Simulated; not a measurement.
# Y2Ba2Fe4O10, PBE +U: a self-consistent calculation at fixed positions

Program: an electronic-structure code (development build), plane waves with its own PAW datasets. The cell matches entry 4313215 of the Crystallography Open Database, at 0.965 times its volume per atom.

## Input

Lengths are in Å, energies in eV and positions fractional. Keys for the starting density, mixing and convergence are left out.

```yaml
crystal:
  lattice:
    - [3.88474578, 0.0, 7.47764803]
    - [0.0, 3.87028106, 0.0]
    - [3.88474578, 0.0, -7.47764803]
  atoms:
    - { symbol: "Y", position: [0.25, 0.0, 0.75] }
    - { symbol: "Y", position: [0.75, 0.0, 0.25] }
    - { symbol: Ba, position: [0.0, 0.0, 0.0] }
    - { symbol: Ba, position: [0.5, 0.0, 0.5] }
    - { symbol: Fe, position: [0.38207, 0.5, 0.11793], spin: 4.0 }
    - { symbol: Fe, position: [0.88207, 0.5, 0.61793], spin: 4.0 }
    - { symbol: Fe, position: [0.11793, 0.5, 0.38207], spin: 4.0 }
    - { symbol: Fe, position: [0.61793, 0.5, 0.88207], spin: -4.0 }
    - { symbol: O, position: [0.25, 0.5, 0.25] }
    - { symbol: O, position: [0.75, 0.5, 0.75] }
    - { symbol: O, position: [0.407, 0.0, 0.093] }
    - { symbol: O, position: [0.907, 0.0, 0.593] }
    - { symbol: O, position: [0.093, 0.0, 0.407] }
    - { symbol: O, position: [0.593, 0.0, 0.907] }
    - { symbol: O, position: [0.15625, 0.5, 0.84375] }
    - { symbol: O, position: [0.65625, 0.5, 0.34375] }
    - { symbol: O, position: [0.34375, 0.5, 0.65625] }
    - { symbol: O, position: [0.84375, 0.5, 0.15625] }
kpoints:
  mp_grid: { grid: [3, 5, 3], shift: [0.5, 0.0, 0.5] }
magnetization:
  spin_polarized: true
scf:
  occupations: { method: gaussian, width: 0.0253 }
hamiltonian:
  pseudopotentials: { kind: paw }
  xc: pbe
  hubbard:
    projectors: all-electron-ortho-atomic
    sites: [{ species: Fe, l: d, u_eff: 4.78 }]
basis:
  ecutwfc: 420
```

## Result

- Free energy: -43199.0591 eV per cell, -2399.9477 eV per atom (its zero depends on the PAW datasets)
- Energy extrapolated to zero smearing: -43199.0587 eV per cell
- Valence electrons: 166
- k-points at the start of the run: 23 (the crystal's symmetry wasn't imposed)
- Spin: collinear
- Total spin moment of the cell: about 9.2 μB

Electrons near each atom are the smooth valence density's integral over a sphere (radii in Å: Y 1.40, Ba 1.40, Fe 1.40, O 0.95). The spheres may overlap, only waves up to 11 Å⁻¹ are summed, and the values aren't ionic charges. The spin moments are the program's own, from other spheres that don't overlap.

| Atom | Electrons | Spin moment, μB |
|---|---|---|
| Y 1 | 8.97 | 0.00 |
| Y 2 | 8.97 | 0.00 |
| Ba 3 | 7.41 | 0.00 |
| Ba 4 | 7.41 | 0.00 |
| Fe 5 | 16.10 | 3.17 |
| Fe 6 | 16.00 | 3.62 |
| Fe 7 | 15.97 | 3.75 |
| Fe 8 | 16.13 | -3.15 |
| O 9 | 5.72 | 0.19 |
| O 10 | 5.71 | 0.13 |
| O 11 | 5.74 | 0.05 |
| O 12 | 5.75 | 0.14 |
| O 13 | 5.76 | 0.18 |
| O 14 | 5.75 | -0.07 |
| O 15 | 5.74 | 0.08 |
| O 16 | 5.74 | 0.08 |
| O 17 | 5.74 | 0.10 |
| O 18 | 5.74 | 0.10 |

Long-wave Fourier components of the smooth valence density, as the integral over the cell of the density times exp(-iG·r), in electrons:

| h k l | d, Å | Re | Im |
|---|---|---|---|
| 1 0 -1 | 7.478 | -14.1 | 0.04 |
| 0 0 1 | 6.895 | 0.10 | 0.02 |
| 1 0 0 | 6.895 | -0.10 | 0.02 |
| 1 0 -2 | 4.196 | 0.16 | 0.06 |
| 2 0 -1 | 4.196 | -0.16 | -0.06 |
| 1 0 1 | 3.885 | -37.3 | 0.00 |
| 0 1 0 | 3.870 | -37.5 | 0.00 |
| 2 0 -2 | 3.739 | -44.6 | -0.03 |
| 0 0 2 | 3.447 | -8.96 | 0.00 |
| 2 0 0 | 3.447 | -8.96 | 0.00 |
| 1 1 -1 | 3.437 | -9.29 | -0.01 |
| 1 -1 -1 | 3.437 | -9.29 | -0.01 |
| 0 1 1 | 3.375 | -0.16 | -0.02 |
| 0 1 -1 | 3.375 | -0.16 | 0.02 |

A later search on this cell and these settings reached a state 4.7 meV per atom lower, so the state above isn't the ground state.
